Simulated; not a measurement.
# Ho2Bi2, PBE: a self-consistent calculation at fixed positions

Program: an electronic-structure code (development build), plane waves with its own PAW datasets. The cell is strained, with displaced atoms. It was generated, and needn't be a real material.

## Input

Lengths are in Å, energies in eV and positions fractional. Keys for the starting density, mixing and convergence are left out.

```yaml
crystal:
  lattice:
    - [-6.24511, 3.191668, 3.18647]
    - [3.079198, -0.004045, 3.103802]
    - [3.088989, 3.138373, -0.013836]
  atoms:
    - { symbol: Ho, position: [0.001774, 0.005333, 0.989212] }
    - { symbol: Ho, position: [0.500481, 0.51161, 0.506671] }
    - { symbol: Bi, position: [0.25122, 0.75563, 0.749522] }
    - { symbol: Bi, position: [0.748147, 0.266288, 0.232639] }
kpoints:
  mp_grid: { grid: [3, 5, 5], shift: [0.0, 0.0, 0.0] }
magnetization:
  spin_polarized: false
scf:
  occupations: { method: fermi_dirac }
  lower_state_search: "off"
hamiltonian:
  pseudopotentials: { kind: paw }
  xc: pbe
basis:
  ecutwfc: 420
```

## Result

- Free energy: -47430.1435 eV per cell, -11857.5359 eV per atom (its zero depends on the PAW datasets)
- Energy extrapolated to zero smearing: -47429.4565 eV per cell
- Valence electrons: 72
- k-points at the start of the run: 38
- Spin: not polarised

Electrons near each atom are the smooth valence density's integral over a sphere (radii in Å: Ho 1.40, Bi 1.40). The spheres may overlap, only waves up to 11 Å⁻¹ are summed, and the values aren't ionic charges.

| Atom | Electrons |
|---|---|
| Ho 1 | 18.93 |
| Ho 2 | 18.94 |
| Bi 3 | 13.08 |
| Bi 4 | 13.07 |

Long-wave Fourier components of the smooth valence density, as its integral over the cell times exp(-iG·r), in electrons:

| h k l | d, Å | Re | Im |
|---|---|---|---|
| 1 0 0 | 7.299 | -0.26 | -0.16 |
| 0 0 1 | 3.783 | 1.03 | 1.77 |
| 0 1 0 | 3.753 | -0.63 | 0.66 |
| 1 -1 -1 | 3.728 | -0.12 | -2.43 |
| 2 0 0 | 3.649 | 11.3 | -0.51 |
| 1 0 -1 | 3.611 | 11.3 | 0.42 |
| 1 -1 0 | 3.596 | 11.3 | 0.05 |
| 0 1 1 | 3.590 | 11.2 | -0.97 |
| 1 0 1 | 3.153 | 44.6 | 1.13 |
| 1 1 0 | 3.128 | 44.3 | -2.78 |
| 2 -1 -1 | 3.103 | 43.9 | 1.00 |
| 1 1 1 | 2.877 | 0.53 | 1.86 |
| 2 0 -1 | 2.875 | -0.56 | -1.64 |
| 2 -1 0 | 2.872 | 0.82 | -0.68 |

This state isn't known to be the ground state.
